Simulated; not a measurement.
# BaF6Cr, PBE +U: a self-consistent calculation at fixed positions

Program: an electronic-structure code (development build), plane waves with its own PAW datasets. The cell is strained, with displaced atoms. It was generated, and needn't be a real material.

## Input

Lengths are in Å, energies in eV and positions fractional. Keys for the starting density, mixing and convergence are left out.

```yaml
crystal:
  lattice:
    - [3.593901, 2.038665, 2.364496]
    - [-3.679299, 2.038292, 2.496352]
    - [-0.043022, -4.026015, 2.385127]
  atoms:
    - { symbol: Ba, position: [0.490609, 0.494601, 0.504834] }
    - { symbol: F, position: [0.263803, 0.900301, 0.255633] }
    - { symbol: F, position: [0.259112, 0.256718, 0.892564] }
    - { symbol: F, position: [0.900977, 0.261249, 0.2577] }
    - { symbol: F, position: [0.741624, 0.104385, 0.74211] }
    - { symbol: F, position: [0.111997, 0.742933, 0.74203] }
    - { symbol: F, position: [0.744704, 0.737199, 0.095073] }
    - { symbol: Cr, position: [0.003418, 0.998063, 0.993428] }
kpoints:
  mp_grid: { grid: [4, 4, 4], shift: [0.0, 0.5, 0.0] }
magnetization:
  spin_polarized: true
scf:
  occupations: { method: fermi_dirac }
hamiltonian:
  pseudopotentials: { kind: paw }
  xc: pbe
  hubbard:
    projectors: all-electron-ortho-atomic
    sites: [{ species: Cr, l: d, u_eff: 3.59 }]
basis:
  ecutwfc: 420
```

## Result

- Free energy: -14182.1213 eV per cell, -1772.7652 eV per atom (its zero depends on the PAW datasets)
- Energy extrapolated to zero smearing: -14182.1208 eV per cell
- Valence electrons: 66
- k-points at the start of the run: 32
- Spin: collinear
- Total spin moment of the cell: about 2.0 μB

Electrons near each atom are the smooth valence density's integral over a sphere (radii in Å: Ba 1.40, F 0.96, Cr 1.40). The spheres may overlap, only waves up to 11 Å⁻¹ are summed, and the values aren't ionic charges. The spin moments are the program's own, from other spheres that don't overlap.

| Atom | Electrons | Spin moment, μB |
|---|---|---|
| Ba 1 | 7.34 | 0.00 |
| F 2 | 6.75 | -0.01 |
| F 3 | 6.77 | 0.00 |
| F 4 | 6.73 | 0.01 |
| F 5 | 6.76 | -0.01 |
| F 6 | 6.76 | 0.02 |
| F 7 | 6.75 | 0.00 |
| Cr 8 | 15.75 | 1.58 |

Eigenvalues of the Hubbard occupation matrices (spin up; spin down):

- Cr 8 3d: 0.28 0.34 0.36 0.97 0.98; 0.15 0.15 0.20 0.28 0.30

Long-wave Fourier components of the smooth valence density, as its integral over the cell times exp(-iG·r), in electrons:

| h k l | d, Å | Re | Im |
|---|---|---|---|
| 0 1 0 | 4.816 | 13.9 | -0.24 |
| 1 0 0 | 4.672 | 13.8 | -0.97 |
| 0 0 1 | 4.617 | 14.3 | 1.01 |
| 1 -1 0 | 3.635 | 10.9 | -0.35 |
| 1 0 -1 | 3.534 | 11.0 | 0.20 |
| 0 1 -1 | 3.532 | 11.2 | 0.15 |
| 0 1 1 | 3.164 | 14.3 | 0.96 |
| 1 1 0 | 3.129 | 14.3 | -0.37 |
| 1 0 1 | 3.080 | 14.4 | 0.30 |
| 1 -1 -1 | 2.889 | 15.0 | -1.32 |
| 1 -1 1 | 2.824 | 14.7 | -0.11 |
| 1 1 -1 | 2.811 | 14.9 | -1.36 |
| 1 1 1 | 2.414 | -18.9 | 0.37 |
| 0 2 0 | 2.408 | -6.36 | 0.14 |

This state isn't known to be the ground state.
